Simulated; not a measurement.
# CuCrS2, r2SCAN: a self-consistent calculation at fixed positions

Program: an electronic-structure code (development build), plane waves with its own PAW datasets. The cell matches entry 9012113 of the Crystallography Open Database, at 1.042 times its volume per atom.

## Input

Lengths are in Å, energies in eV and positions fractional. Keys for the starting density, mixing and convergence are left out.

```yaml
crystal:
  lattice:
    - [1.76482875, 1.01892853, 6.31908259]
    - [-1.76482875, 1.01892853, 6.31908259]
    - [0.0, -2.03784693, 6.31908259]
  atoms:
    - { symbol: Cu, position: [0.1481, 0.1481, 0.1481] }
    - { symbol: Cr, position: [0.0, 0.0, 0.0] }
    - { symbol: S, position: [0.2657, 0.2657, 0.2657] }
    - { symbol: S, position: [0.7425, 0.7425, 0.7425] }
kpoints:
  mp_grid: { grid: [6, 6, 6], shift: [0.5, 0.5, 0.5] }
magnetization:
  spin_polarized: true
scf:
  occupations: { method: gaussian, width: 0.0193 }
hamiltonian:
  pseudopotentials: { kind: paw }
  xc: r2scan
basis:
  ecutwfc: 500
```

## Result

- Free energy: -11828.5894 eV per cell, -2957.1473 eV per atom (its zero depends on the PAW datasets)
- Energy extrapolated to zero smearing: -11828.5894 eV per cell
- Valence electrons: 45
- k-points at the start of the run: 28
- Spin: collinear
- Total spin moment of the cell: about 3.0 μB

Electrons near each atom are the smooth valence density's integral over a sphere (radii in Å: Cu 1.40, Cr 1.40, S 1.32). The spheres may overlap, only waves up to 11 Å⁻¹ are summed, and the values aren't ionic charges. The spin moments are the program's own, from other spheres that don't overlap.

| Atom | Electrons | Spin moment, μB |
|---|---|---|
| Cu 1 | 18.52 | -0.01 |
| Cr 2 | 13.28 | 2.80 |
| S 3 | 5.50 | -0.08 |
| S 4 | 5.50 | -0.03 |

Long-wave Fourier components of the smooth valence density, as its integral over the cell times exp(-iG·r), in electrons:

| h k l | d, Å | Re | Im |
|---|---|---|---|
| 1 1 1 | 6.319 | -1.97 | -6.20 |
| 2 2 2 | 3.159 | 15.9 | 10.4 |
| 0 1 0 | 3.018 | 17.7 | -11.7 |
| 1 0 0 | 3.018 | 17.7 | -11.7 |
| 0 0 1 | 3.018 | 17.7 | -11.7 |
| 0 1 1 | 2.909 | 0.10 | -13.5 |
| 1 0 1 | 2.909 | 0.10 | -13.5 |
| 1 1 0 | 2.909 | 0.10 | -13.5 |
| 1 2 1 | 2.569 | 0.68 | 7.03 |
| 1 1 2 | 2.569 | 0.68 | 7.03 |
| 2 1 1 | 2.569 | 0.68 | 7.03 |
| 1 2 2 | 2.380 | 5.94 | 13.0 |
| 2 1 2 | 2.380 | 5.94 | 13.0 |
| 2 2 1 | 2.380 | 5.94 | 13.0 |

This state isn't known to be the ground state.
